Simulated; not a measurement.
# Pd6Ta2, PBE: a self-consistent calculation at fixed positions

Program: an electronic-structure code (development build), plane waves with its own PAW datasets. The cell is disordered. It was generated, and needn't be a real material.

## Input

Lengths are in Å, energies in eV and positions fractional. Keys for the starting density, mixing and convergence are left out.

```yaml
crystal:
  lattice:
    - [5.904936, 0.828307, 0.455309]
    - [-0.359429, 4.47501, -0.464666]
    - [0.563792, -0.774046, 4.695622]
  atoms:
    - { symbol: Pd, position: [0.168575, 0.135107, 0.335541] }
    - { symbol: Pd, position: [0.561572, 0.468736, 0.489409] }
    - { symbol: Pd, position: [0.447874, 0.711717, 0.015551] }
    - { symbol: Pd, position: [0.689722, 0.923723, 0.362231] }
    - { symbol: Ta, position: [0.334101, 0.159316, 0.806429] }
    - { symbol: Ta, position: [0.779182, 0.242217, 0.9358] }
    - { symbol: Pd, position: [0.054479, 0.617135, 0.246895] }
    - { symbol: Pd, position: [0.052753, 0.735127, 0.78331] }
kpoints:
  mp_grid: { grid: [3, 4, 4], shift: [0.5, 0.5, 0.5] }
magnetization:
  spin_polarized: false
scf:
  occupations: { method: fermi_dirac }
  lower_state_search: "off"
hamiltonian:
  pseudopotentials: { kind: paw }
  xc: pbe
basis:
  ecutwfc: 420
```

## Result

- Free energy: -61698.9893 eV per cell, -7712.3737 eV per atom (its zero depends on the PAW datasets)
- Energy extrapolated to zero smearing: -61698.8922 eV per cell
- Valence electrons: 134
- k-points at the start of the run: 24
- Spin: not polarised

Electrons near each atom are the smooth valence density's integral over a sphere (radii in Å: Pd 1.40, Ta 1.40). The spheres may overlap, only waves up to 11 Å⁻¹ are summed, and the values aren't ionic charges.

| Atom | Electrons |
|---|---|
| Pd 1 | 17.73 |
| Pd 2 | 17.73 |
| Pd 3 | 17.90 |
| Pd 4 | 17.82 |
| Ta 5 | 11.42 |
| Ta 6 | 11.10 |
| Pd 7 | 17.95 |
| Pd 8 | 17.62 |

Long-wave Fourier components of the smooth valence density, as the integral over the cell of the density times exp(-iG·r), in electrons:

| h k l | d, Å | Re | Im |
|---|---|---|---|
| 1 0 0 | 5.864 | -1.32 | -7.45 |
| 0 0 1 | 4.530 | -1.95 | -14.1 |
| 0 1 0 | 4.323 | -1.95 | 14.3 |
| 1 0 1 | 3.967 | 5.23 | -11.2 |
| 0 1 -1 | 3.694 | -3.45 | 12.4 |
| 1 1 0 | 3.662 | 2.51 | 5.74 |
| 1 -1 0 | 3.322 | 2.42 | -5.68 |
| 1 0 -1 | 3.296 | 0.02 | -4.29 |
| 1 -1 1 | 3.225 | -5.31 | 4.14 |
| 1 1 -1 | 3.034 | 11.7 | -18.6 |
| 2 0 0 | 2.932 | 11.9 | -25.1 |
| 0 1 1 | 2.761 | 0.41 | 6.48 |
| 2 0 1 | 2.707 | -14.2 | 29.9 |
| 1 1 1 | 2.692 | 1.34 | 7.53 |

This state isn't known to be the ground state.
